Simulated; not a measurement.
# Yb2B2F6, r2SCAN: a self-consistent calculation at fixed positions

Program: an electronic-structure code (development build), plane waves with its own PAW datasets. The cell is a known structure type with other elements put in, at an estimated volume. It was generated, and needn't be a real material.

## Input

Lengths are in Å, energies in eV and positions fractional. Keys for the starting density, mixing and convergence are left out.

```yaml
crystal:
  lattice:
    - [2.552667, 4.421348, 0.0]
    - [-2.552667, 4.421348, 0.0]
    - [0.0, -2.947565, 5.638588]
  atoms:
    - { symbol: Yb, position: [0.0, 0.0, 0.0] }
    - { symbol: Yb, position: [0.5, 0.5, 0.5] }
    - { symbol: B, position: [0.25, 0.25, 0.75] }
    - { symbol: B, position: [0.75, 0.75, 0.25] }
    - { symbol: F, position: [0.5301, 0.25, 0.75] }
    - { symbol: F, position: [0.9699, 0.5301, 0.75] }
    - { symbol: F, position: [0.25, 0.9699, 0.75] }
    - { symbol: F, position: [0.4699, 0.75, 0.25] }
    - { symbol: F, position: [0.0301, 0.4699, 0.25] }
    - { symbol: F, position: [0.75, 0.0301, 0.25] }
kpoints:
  mp_grid: { grid: [4, 4, 3], shift: [0.0, 0.0, 0.5] }
magnetization:
  spin_polarized: false
scf:
  occupations: { method: fermi_dirac }
  lower_state_search: standard
hamiltonian:
  pseudopotentials: { kind: paw }
  xc: r2scan
basis:
  ecutwfc: 500
```

## Result

- Free energy: -32783.0381 eV per cell, -3278.3038 eV per atom (its zero depends on the PAW datasets)
- Energy extrapolated to zero smearing: -32782.9357 eV per cell
- Valence electrons: 96
- k-points at the start of the run: 17
- Spin: not polarised

Electrons near each atom are the smooth valence density's integral over a sphere (radii in Å: Yb 1.40, B 1.15, F 0.96). The spheres may overlap, only waves up to 11 Å⁻¹ are summed, and the values aren't ionic charges.

| Atom | Electrons |
|---|---|
| Yb 1 | 22.17 |
| Yb 2 | 22.17 |
| B 3 | 4.74 |
| B 4 | 4.74 |
| F 5 | 6.87 |
| F 6 | 6.87 |
| F 7 | 6.87 |
| F 8 | 6.87 |
| F 9 | 6.87 |
| F 10 | 6.87 |

Long-wave Fourier components of the smooth valence density, as its integral over the cell times exp(-iG·r), in electrons:

| h k l | d, Å | Re | Im |
|---|---|---|---|
| 1 1 0 | 3.918 | 26.6 | 0.00 |
| 0 1 -1 | 3.918 | 26.6 | 0.00 |
| 1 0 -1 | 3.918 | 26.6 | 0.00 |
| 0 1 1 | 3.056 | 42.4 | 0.00 |
| 1 0 1 | 3.056 | 42.4 | 0.00 |
| 1 1 -2 | 3.056 | 42.4 | 0.00 |
| 0 0 2 | 2.819 | -0.94 | 0.00 |
| 1 2 -1 | 2.553 | 19.1 | 0.00 |
| 1 -1 0 | 2.553 | 19.1 | 0.00 |
| 2 1 -1 | 2.553 | 19.1 | 0.00 |
| 1 2 0 | 2.325 | 21.6 | 0.00 |
| 1 2 -2 | 2.325 | -21.6 | 0.00 |
| 1 -1 1 | 2.325 | 21.6 | 0.00 |
| 1 -1 -1 | 2.325 | -21.6 | 0.00 |

This state isn't known to be the ground state.
